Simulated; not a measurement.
# O2Er2I2, PBE: a self-consistent calculation at fixed positions

Program: an electronic-structure code (development build), plane waves with its own PAW datasets. The cell is a slab in vacuum. It was generated, and needn't be a real material.

## Input

Lengths are in Å, energies in eV and positions fractional. Keys for the starting density, mixing and convergence are left out.

```yaml
crystal:
  lattice:
    - [9.296286, 0.0, 0.0]
    - [-0.031448, -4.068389, 0.0]
    - [0.0, 0.0, 11.438086]
  atoms:
    - { symbol: O, position: [0.036396, 0.083373, 0.095285] }
    - { symbol: O, position: [0.012864, 0.499827, 0.278782] }
    - { symbol: Er, position: [0.156893, 0.51523, 0.084703] }
    - { symbol: Er, position: [0.875684, 0.979572, 0.296657] }
    - { symbol: I, position: [0.680107, 0.578056, 0.055988] }
    - { symbol: I, position: [0.355609, 0.978314, 0.301212] }
kpoints:
  mp_grid: { grid: [2, 5, 1], shift: [0.0, 0.5, 0.0] }
magnetization:
  spin_polarized: false
scf:
  occupations: { method: fermi_dirac }
  lower_state_search: "off"
hamiltonian:
  pseudopotentials: { kind: paw }
  xc: pbe
basis:
  ecutwfc: 420
```

## Result

- Free energy: -40335.5506 eV per cell, -6722.5918 eV per atom (its zero depends on the PAW datasets)
- Energy extrapolated to zero smearing: -40334.8806 eV per cell
- Valence electrons: 90
- k-points at the start of the run: 6
- Spin: not polarised

Electrons near each atom are the smooth valence density's integral over a sphere (radii in Å: O 0.95, Er 1.40, I 1.40). The spheres may overlap, only waves up to 11 Å⁻¹ are summed, and the values aren't ionic charges.

| Atom | Electrons |
|---|---|
| O 1 | 5.53 |
| O 2 | 5.48 |
| Er 3 | 19.92 |
| Er 4 | 19.80 |
| I 5 | 14.99 |
| I 6 | 15.00 |

Long-wave Fourier components of the smooth valence density, as the integral over the cell of the density times exp(-iG·r), in electrons:

| h k l | d, Å | Re | Im |
|---|---|---|---|
| 0 0 1 | 11.438 | 26.2 | -61.4 |
| 1 0 0 | 9.296 | 21.0 | -2.65 |
| 1 0 1 | 7.214 | 2.84 | -18.8 |
| 1 0 -1 | 7.214 | 9.12 | 14.9 |
| 0 0 2 | 5.719 | -10.6 | -10.3 |
| 1 0 2 | 4.871 | -13.5 | -5.88 |
| 1 0 -2 | 4.871 | -0.04 | 6.12 |
| 2 0 0 | 4.648 | -7.89 | 0.73 |
| 2 0 1 | 4.306 | 5.19 | -32.8 |
| 2 0 -1 | 4.306 | -24.3 | -34.8 |
| 0 1 0 | 4.068 | 0.59 | 8.75 |
| 0 1 1 | 3.833 | -22.9 | -8.95 |
| 0 1 -1 | 3.833 | -32.8 | 15.8 |
| 0 0 3 | 3.813 | 29.6 | -10.2 |

This state isn't known to be the ground state. Spin polarisation was switched off, and a magnetic state may lie much lower.
